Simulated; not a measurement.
# Ba4OSb2, a composed functional: a self-consistent calculation at fixed positions

Program: an electronic-structure code (development build), plane waves with its own PAW datasets. The cell matches entry 8104197 of the Crystallography Open Database, at 1.002 times its volume per atom.

## Input

Lengths are in Å, energies in eV and positions fractional. Keys for the starting density, mixing and convergence are left out.

```yaml
crystal:
  lattice:
    - [0.0, 5.118491, 0.0]
    - [5.118491, 0.0, 0.0]
    - [2.559246, 2.559246, -8.977369]
  atoms:
    - { symbol: Ba, position: [0.32751, 0.32751, 0.34498] }
    - { symbol: Ba, position: [0.67249, 0.67249, 0.65502] }
    - { symbol: O, position: [0.5, 0.5, 0.0] }
    - { symbol: Sb, position: [0.1368, 0.1368, 0.7264] }
    - { symbol: Sb, position: [0.8632, 0.8632, 0.2736] }
    - { symbol: Ba, position: [0.5, 0.0, 0.0] }
    - { symbol: Ba, position: [0.0, 0.5, 0.0] }
kpoints:
  mp_grid: { grid: [2, 2, 1], shift: [0, 0, 0] }
magnetization:
  spin_polarized: false
scf:
  occupations: { method: fermi_dirac }
hamiltonian:
  pseudopotentials: { kind: paw }
  xc:
    exchange: hjs_pbesol
    correlation: pbesol
    exx: { coeff: 0.244, omega: 0.251 }
basis:
  ecutwfc: 420
```

## Result

The hybrid ran on the mesh above. Its free energy and density were then corrected to a 4×4×2 mesh, by adding the change that a PBEsol run showed between the two meshes.

- Free energy: -36996.1546 eV per cell, -5285.1649 eV per atom (its zero depends on the PAW datasets)
- Valence electrons: 76
- k-points at the start of the run: 3
- Spin: not polarised

Electrons near each atom are the smooth valence density's integral over a sphere (radii in Å: Ba 1.40, O 0.95, Sb 1.40). The spheres may overlap, only waves up to 11 Å⁻¹ are summed, and the values aren't ionic charges.

| Atom | Electrons |
|---|---|
| Ba 1 | 7.33 |
| Ba 2 | 7.33 |
| O 3 | 5.65 |
| Sb 4 | 13.22 |
| Sb 5 | 13.22 |
| Ba 6 | 7.44 |
| Ba 7 | 7.44 |

Long-wave Fourier components of the smooth valence density, as its integral over the cell times exp(-iG·r), in electrons:

| h k l | d, Å | Re | Im |
|---|---|---|---|
| 0 0 1 | 8.977 | 9.36 | 0.00 |
| 0 1 0 | 4.922 | 4.50 | 0.00 |
| 0 1 1 | 4.922 | 4.50 | 0.00 |
| 1 0 0 | 4.922 | 4.50 | 0.00 |
| 1 0 1 | 4.922 | 4.50 | 0.00 |
| 0 0 2 | 4.489 | -9.53 | 0.00 |
| 0 1 -1 | 3.890 | -13.7 | 0.00 |
| 1 0 -1 | 3.890 | -13.7 | 0.00 |
| 0 1 2 | 3.890 | -13.7 | 0.00 |
| 1 0 2 | 3.890 | -13.7 | 0.00 |
| 1 -1 0 | 3.619 | 25.7 | 0.00 |
| 1 1 1 | 3.619 | 25.7 | 0.00 |
| 1 -1 1 | 3.357 | -10.8 | 0.00 |
| 1 -1 -1 | 3.357 | -10.8 | 0.00 |

This state isn't known to be the ground state.
